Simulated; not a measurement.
# Tl2Au2P2S6, a composed functional: a self-consistent calculation at fixed positions

Program: an electronic-structure code (development build), plane waves with its own PAW datasets. The cell is a known structure type with other elements put in, then strained and with its atoms displaced. It was generated, and needn't be a real material.

## Input

Lengths are in Å, energies in eV and positions fractional. Keys for the starting density, mixing and convergence are left out.

```yaml
crystal:
  lattice:
    - [6.15431, 3.731804, 0.059801]
    - [6.02012, -3.502647, -0.137286]
    - [-1.947824, -3.851301, -6.887268]
  atoms:
    - { symbol: Tl, position: [0.054539, 0.277667, 0.759378] }
    - { symbol: Tl, position: [0.928265, 0.727755, 0.214984] }
    - { symbol: Au, position: [0.244367, 0.780288, 0.004233] }
    - { symbol: Au, position: [0.785002, 0.226901, 0.015122] }
    - { symbol: P, position: [0.35979, 0.026828, 0.348987] }
    - { symbol: P, position: [0.631435, 0.956066, 0.650117] }
    - { symbol: S, position: [0.433372, 0.228917, 0.190191] }
    - { symbol: S, position: [0.584715, 0.75398, 0.827252] }
    - { symbol: S, position: [0.990569, 0.819802, 0.670785] }
    - { symbol: S, position: [0.50691, 0.69569, 0.323645] }
    - { symbol: S, position: [0.986654, 0.197633, 0.31993] }
    - { symbol: S, position: [0.472417, 0.329329, 0.67705] }
kpoints:
  mp_grid: { grid: [4, 3, 3], shift: [0.5, 0.5, 0.5] }
magnetization:
  spin_polarized: false
scf:
  occupations: { method: fermi_dirac, width: 0.0699 }
  lower_state_search: "off"
hamiltonian:
  pseudopotentials: { kind: paw }
  xc: { exchange: rpw86, correlation: none }
basis:
  ecutwfc: 420
```

## Result

- Free energy: -55879.6647 eV per cell, -4656.6387 eV per atom (its zero depends on the PAW datasets)
- Energy extrapolated to zero smearing: -55879.6645 eV per cell
- Valence electrons: 110
- k-points at the start of the run: 18
- Spin: not polarised

Electrons near each atom are the smooth valence density's integral over a sphere (radii in Å: Tl 1.40, Au 1.40, P 1.39, S 1.32). The spheres may overlap, only waves up to 11 Å⁻¹ are summed, and the values aren't ionic charges.

| Atom | Electrons |
|---|---|
| Tl 1 | 11.11 |
| Tl 2 | 11.14 |
| Au 3 | 17.92 |
| Au 4 | 17.98 |
| P 5 | 4.98 |
| P 6 | 4.80 |
| S 7 | 5.19 |
| S 8 | 5.24 |
| S 9 | 5.32 |
| S 10 | 5.54 |
| S 11 | 5.50 |
| S 12 | 5.23 |

Long-wave Fourier components of the smooth valence density, as its integral over the cell times exp(-iG·r), in electrons:

| h k l | d, Å | Re | Im |
|---|---|---|---|
| 0 0 1 | 6.793 | 27.6 | -2.21 |
| 1 0 -1 | 6.094 | 4.39 | 0.27 |
| 1 1 0 | 5.876 | 17.2 | -4.54 |
| 0 1 0 | 5.751 | 9.65 | 0.42 |
| 0 1 1 | 5.389 | 10.7 | 0.06 |
| 1 0 0 | 5.289 | 10.2 | 1.01 |
| 1 1 -1 | 5.155 | 22.5 | -1.06 |
| 1 0 -2 | 4.034 | -10.6 | 2.53 |
| 1 1 1 | 3.964 | 30.5 | -3.86 |
| 0 1 -1 | 3.796 | -6.45 | 2.47 |
| 1 -1 -1 | 3.611 | -11.9 | -2.08 |
| 2 1 -1 | 3.595 | -8.78 | -0.80 |
| 0 1 2 | 3.493 | 3.75 | 1.12 |
| 1 2 0 | 3.478 | -4.91 | -1.56 |

This state isn't known to be the ground state.
